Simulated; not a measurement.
# Ni2Ti4As4, a composed functional: a self-consistent calculation at fixed positions

Program: an electronic-structure code (development build), plane waves with its own PAW datasets. The cell is a known structure type with other elements put in, then strained and with its atoms displaced. It was generated, and needn't be a real material.

## Input

Lengths are in Å, energies in eV and positions fractional. Keys for the starting density, mixing and convergence are left out.

```yaml
crystal:
  lattice:
    - [3.888223, -0.00914, 0.004003]
    - [-1.952027, 3.39229, 0.026733]
    - [0.013468, 0.111643, 13.160915]
  atoms:
    - { symbol: Ni, position: [0.959861, 0.006393, 0.240348] }
    - { symbol: Ni, position: [0.035434, 0.082293, 0.737305] }
    - { symbol: Ti, position: [0.345526, 0.709599, 0.625309] }
    - { symbol: Ti, position: [0.691935, 0.328107, 0.139911] }
    - { symbol: Ti, position: [0.302873, 0.661693, 0.869836] }
    - { symbol: Ti, position: [0.737911, 0.402006, 0.379571] }
    - { symbol: As, position: [0.997325, 0.950515, 0.018063] }
    - { symbol: As, position: [0.9475, 0.924873, 0.487256] }
    - { symbol: As, position: [0.2864, 0.589725, 0.251336] }
    - { symbol: As, position: [0.658515, 0.292115, 0.740123] }
kpoints:
  mp_grid: { grid: [5, 5, 2], shift: [0.0, 0.5, 0.5] }
magnetization:
  spin_polarized: false
scf:
  occupations: { method: fermi_dirac, width: 0.0139 }
  lower_state_search: "off"
hamiltonian:
  pseudopotentials: { kind: paw }
  xc: { exchange: { rpbe: 0.72, rpw86: 0.28 }, correlation: vwn5 }
basis:
  ecutwfc: 420
```

## Result

- Free energy: -41520.3409 eV per cell, -4152.0341 eV per atom (its zero depends on the PAW datasets)
- Energy extrapolated to zero smearing: -41520.3385 eV per cell
- Valence electrons: 144
- k-points at the start of the run: 25
- Spin: not polarised

Electrons near each atom are the smooth valence density's integral over a sphere (radii in Å: Ni 1.38, Ti 1.40, As 1.40). The spheres may overlap, only waves up to 11 Å⁻¹ are summed, and the values aren't ionic charges.

| Atom | Electrons |
|---|---|
| Ni 1 | 18.47 |
| Ni 2 | 18.48 |
| Ti 3 | 10.83 |
| Ti 4 | 10.96 |
| Ti 5 | 10.64 |
| Ti 6 | 10.97 |
| As 7 | 14.11 |
| As 8 | 14.31 |
| As 9 | 14.99 |
| As 10 | 14.97 |

Long-wave Fourier components of the smooth valence density, as its integral over the cell times exp(-iG·r), in electrons:

| h k l | d, Å | Re | Im |
|---|---|---|---|
| 0 0 1 | 13.159 | -2.71 | -3.09 |
| 0 0 2 | 6.580 | -35.9 | -6.95 |
| 0 0 3 | 4.386 | 0.43 | -5.88 |
| 0 1 0 | 3.387 | 18.5 | -1.24 |
| 1 -1 0 | 3.379 | 18.4 | 5.13 |
| 1 0 0 | 3.365 | 30.4 | 4.02 |
| 0 1 1 | 3.294 | 6.25 | 2.94 |
| 0 0 4 | 3.290 | 37.8 | 11.7 |
| 1 -1 -1 | 3.278 | -0.10 | 6.00 |
| 1 0 1 | 3.268 | 9.25 | -12.6 |
| 1 -1 1 | 3.268 | -0.45 | -6.31 |
| 0 1 -1 | 3.267 | -3.01 | -7.85 |
| 1 0 -1 | 3.252 | -7.91 | 3.00 |
| 0 1 2 | 3.033 | 1.06 | 11.1 |

This state isn't known to be the ground state.
